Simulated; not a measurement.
# YbNd2Al2, PBE: a self-consistent calculation at fixed positions

Program: an electronic-structure code (development build), plane waves with its own PAW datasets. The cell is a known structure type with other elements put in, then strained and with its atoms displaced. It was generated, and needn't be a real material.

## Input

Lengths are in Å, energies in eV and positions fractional. Keys for the starting density, mixing and convergence are left out.

```yaml
crystal:
  lattice:
    - [2.400094, 4.027958, -0.032994]
    - [-2.328478, 3.98661, 0.005845]
    - [-0.06557, -0.026463, 7.737652]
  atoms:
    - { symbol: Yb, position: [0.920333, 0.045721, 0.995953] }
    - { symbol: Nd, position: [0.291697, 0.33893, 0.764688] }
    - { symbol: Nd, position: [0.659733, 0.7012, 0.232885] }
    - { symbol: Al, position: [0.366747, 0.302427, 0.377197] }
    - { symbol: Al, position: [0.658291, 0.653573, 0.634564] }
kpoints:
  mp_grid: { grid: [5, 5, 3], shift: [0.0, 0.0, 0.5] }
magnetization:
  spin_polarized: false
scf:
  occupations: { method: fermi_dirac }
  lower_state_search: "off"
hamiltonian:
  pseudopotentials: { kind: paw }
  xc: pbe
basis:
  ecutwfc: 420
```

## Result

- Free energy: -29526.5435 eV per cell, -5905.3087 eV per atom (its zero depends on the PAW datasets)
- Energy extrapolated to zero smearing: -29525.9124 eV per cell
- Valence electrons: 58
- k-points at the start of the run: 38
- Spin: not polarised

Electrons near each atom are the smooth valence density's integral over a sphere (radii in Å: Yb 1.40, Nd 1.40, Al 1.40). The spheres may overlap, only waves up to 11 Å⁻¹ are summed, and the values aren't ionic charges.

| Atom | Electrons |
|---|---|
| Yb 1 | 22.11 |
| Nd 2 | 11.69 |
| Nd 3 | 11.67 |
| Al 4 | 2.00 |
| Al 5 | 1.99 |

Long-wave Fourier components of the smooth valence density, as its integral over the cell times exp(-iG·r), in electrons:

| h k l | d, Å | Re | Im |
|---|---|---|---|
| 0 0 1 | 7.737 | 21.4 | 0.72 |
| 1 0 0 | 4.104 | 8.11 | 8.22 |
| 0 1 0 | 4.041 | 9.82 | -4.63 |
| 1 1 0 | 4.007 | 5.81 | 3.65 |
| 0 0 2 | 3.868 | 1.75 | 0.69 |
| 1 0 -1 | 3.652 | 2.82 | 6.00 |
| 1 0 1 | 3.599 | 28.8 | 11.3 |
| 0 1 1 | 3.598 | 30.3 | -6.41 |
| 1 1 -1 | 3.567 | 27.6 | 3.48 |
| 0 1 -1 | 3.566 | 3.99 | -3.20 |
| 1 1 1 | 3.548 | 6.34 | 3.86 |
| 1 0 -2 | 2.840 | 16.4 | 7.24 |
| 0 1 2 | 2.810 | 22.9 | -4.32 |
| 1 1 -2 | 2.792 | 25.4 | 2.71 |

This state isn't known to be the ground state.
